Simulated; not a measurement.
# O6Ba2MoCo, PBE: a self-consistent calculation at fixed positions

Program: an electronic-structure code (development build), plane waves with its own PAW datasets. The cell is strained, with displaced atoms. It was generated, and needn't be a real material.

## Input

Lengths are in Å, energies in eV and positions fractional. Keys for the starting density, mixing and convergence are left out.

```yaml
crystal:
  lattice:
    - [0.003254, 4.053277, 4.065085]
    - [4.076916, 0.012227, 4.056112]
    - [4.080443, 4.047832, 0.008699]
  atoms:
    - { symbol: O, position: [0.717729, 0.321137, 0.248107] }
    - { symbol: O, position: [0.211888, 0.745273, 0.313978] }
    - { symbol: O, position: [0.230028, 0.739011, 0.75511] }
    - { symbol: O, position: [0.793857, 0.246995, 0.71739] }
    - { symbol: O, position: [0.295669, 0.186463, 0.747273] }
    - { symbol: O, position: [0.724372, 0.691335, 0.276552] }
    - { symbol: Ba, position: [0.281763, 0.233026, 0.223827] }
    - { symbol: Ba, position: [0.709466, 0.784863, 0.801146] }
    - { symbol: Mo, position: [0.475441, 0.518513, 0.49121] }
    - { symbol: Co, position: [0.012016, 0.982738, 0.997665] }
kpoints:
  mp_grid: { grid: [4, 4, 4], shift: [0.5, 0.5, 0.0] }
magnetization:
  spin_polarized: false
scf:
  occupations: { method: fermi_dirac, width: 0.1232 }
  lower_state_search: "off"
hamiltonian:
  pseudopotentials: { kind: paw }
  xc: pbe
basis:
  ecutwfc: 420
```

## Result

- Free energy: -25389.9262 eV per cell, -2538.9926 eV per atom (its zero depends on the PAW datasets)
- Energy extrapolated to zero smearing: -25389.8072 eV per cell
- Valence electrons: 87
- k-points at the start of the run: 32
- Spin: not polarised

Electrons near each atom are the smooth valence density's integral over a sphere (radii in Å: O 0.95, Ba 1.40, Mo 1.40, Co 1.39). The spheres may overlap, only waves up to 11 Å⁻¹ are summed, and the values aren't ionic charges.

| Atom | Electrons |
|---|---|
| O 1 | 5.76 |
| O 2 | 5.76 |
| O 3 | 5.69 |
| O 4 | 5.61 |
| O 5 | 5.68 |
| O 6 | 5.84 |
| Ba 7 | 7.42 |
| Ba 8 | 7.52 |
| Mo 9 | 14.22 |
| Co 10 | 16.62 |

Long-wave Fourier components of the smooth valence density, as its integral over the cell times exp(-iG·r), in electrons:

| h k l | d, Å | Re | Im |
|---|---|---|---|
| 1 1 1 | 4.697 | -1.65 | -0.24 |
| 1 0 0 | 4.691 | 1.52 | -2.68 |
| 0 0 1 | 4.683 | 3.29 | 0.03 |
| 0 1 0 | 4.678 | 3.66 | 3.16 |
| 0 1 1 | 4.077 | 23.6 | 6.93 |
| 1 1 0 | 4.056 | 23.5 | -2.29 |
| 1 0 1 | 4.044 | 22.8 | 3.10 |
| 1 0 -1 | 2.876 | 15.4 | -0.86 |
| 1 2 1 | 2.875 | 19.2 | -3.24 |
| 1 1 2 | 2.874 | 16.9 | 4.22 |
| 2 1 1 | 2.870 | 17.4 | 1.50 |
| 1 -1 0 | 2.869 | 16.1 | -6.01 |
| 0 1 -1 | 2.858 | 17.6 | -6.32 |
| 1 2 2 | 2.458 | 7.99 | 0.78 |

This state isn't known to be the ground state.
